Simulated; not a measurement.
# Mn4Ge4Er4, LDA: a self-consistent calculation at fixed positions

Program: an electronic-structure code (development build), plane waves with its own PAW datasets. The cell is a slab in vacuum. It was generated, and needn't be a real material.

## Input

Lengths are in Å, energies in eV and positions fractional. Keys for the starting density, mixing and convergence are left out.

```yaml
crystal:
  lattice:
    - [6.735776, 0.0, 0.0]
    - [0.017467, -8.127229, 0.0]
    - [0.0, 0.0, 16.798682]
  atoms:
    - { symbol: Mn, position: [0.137965, 0.052848, 0.057512] }
    - { symbol: Mn, position: [0.378755, 0.552599, 0.17777] }
    - { symbol: Mn, position: [0.646526, 0.439168, 0.056661] }
    - { symbol: Mn, position: [0.876062, 0.939395, 0.177278] }
    - { symbol: Ge, position: [0.265232, 0.377699, 0.057717] }
    - { symbol: Ge, position: [0.247198, 0.873606, 0.180327] }
    - { symbol: Ge, position: [0.776573, 0.121221, 0.059718] }
    - { symbol: Ge, position: [0.74612, 0.615752, 0.176464] }
    - { symbol: Er, position: [0.036454, 0.672649, 0.060747] }
    - { symbol: Er, position: [0.484141, 0.169313, 0.175183] }
    - { symbol: Er, position: [0.531108, 0.824854, 0.058342] }
    - { symbol: Er, position: [0.98603, 0.314524, 0.176977] }
kpoints:
  mp_grid: { grid: [3, 3, 1], shift: [0.5, 0.0, 0.0] }
magnetization:
  spin_polarized: false
scf:
  occupations: { method: fermi_dirac }
  lower_state_search: "off"
hamiltonian:
  pseudopotentials: { kind: paw }
  xc: lda
basis:
  ecutwfc: 420
```

## Result

- Free energy: -79664.9033 eV per cell, -6638.7419 eV per atom (its zero depends on the PAW datasets)
- Energy extrapolated to zero smearing: -79663.4999 eV per cell
- Valence electrons: 204
- k-points at the start of the run: 5
- Spin: not polarised

Electrons near each atom are the smooth valence density's integral over a sphere (radii in Å: Mn 1.40, Ge 1.40, Er 1.40). The spheres may overlap, only waves up to 11 Å⁻¹ are summed, and the values aren't ionic charges.

| Atom | Electrons |
|---|---|
| Mn 1 | 14.25 |
| Mn 2 | 14.24 |
| Mn 3 | 14.22 |
| Mn 4 | 14.26 |
| Ge 5 | 12.95 |
| Ge 6 | 12.94 |
| Ge 7 | 13.01 |
| Ge 8 | 12.97 |
| Er 9 | 20.05 |
| Er 10 | 20.04 |
| Er 11 | 20.03 |
| Er 12 | 20.04 |

Long-wave Fourier components of the smooth valence density, as its integral over the cell times exp(-iG·r), in electrons:

| h k l | d, Å | Re | Im |
|---|---|---|---|
| 0 0 1 | 16.799 | 138 | -126 |
| 0 0 2 | 8.399 | 12.7 | -141 |
| 0 1 0 | 8.127 | 1.03 | -0.49 |
| 0 1 1 | 7.316 | -3.61 | 2.01 |
| 0 1 -1 | 7.316 | 4.38 | 3.95 |
| 1 0 0 | 6.736 | 1.13 | -0.38 |
| 1 0 1 | 6.252 | 0.58 | -0.73 |
| 1 0 -1 | 6.252 | 1.13 | 0.64 |
| 0 1 2 | 5.841 | -2.02 | 8.26 |
| 0 1 -2 | 5.841 | 0.60 | 9.75 |
| 0 0 3 | 5.600 | -48.0 | -63.0 |
| 1 0 2 | 5.255 | 0.52 | -0.71 |
| 1 0 -2 | 5.255 | 0.15 | 1.22 |
| 1 1 0 | 5.192 | 3.71 | -1.31 |

This state isn't known to be the ground state.
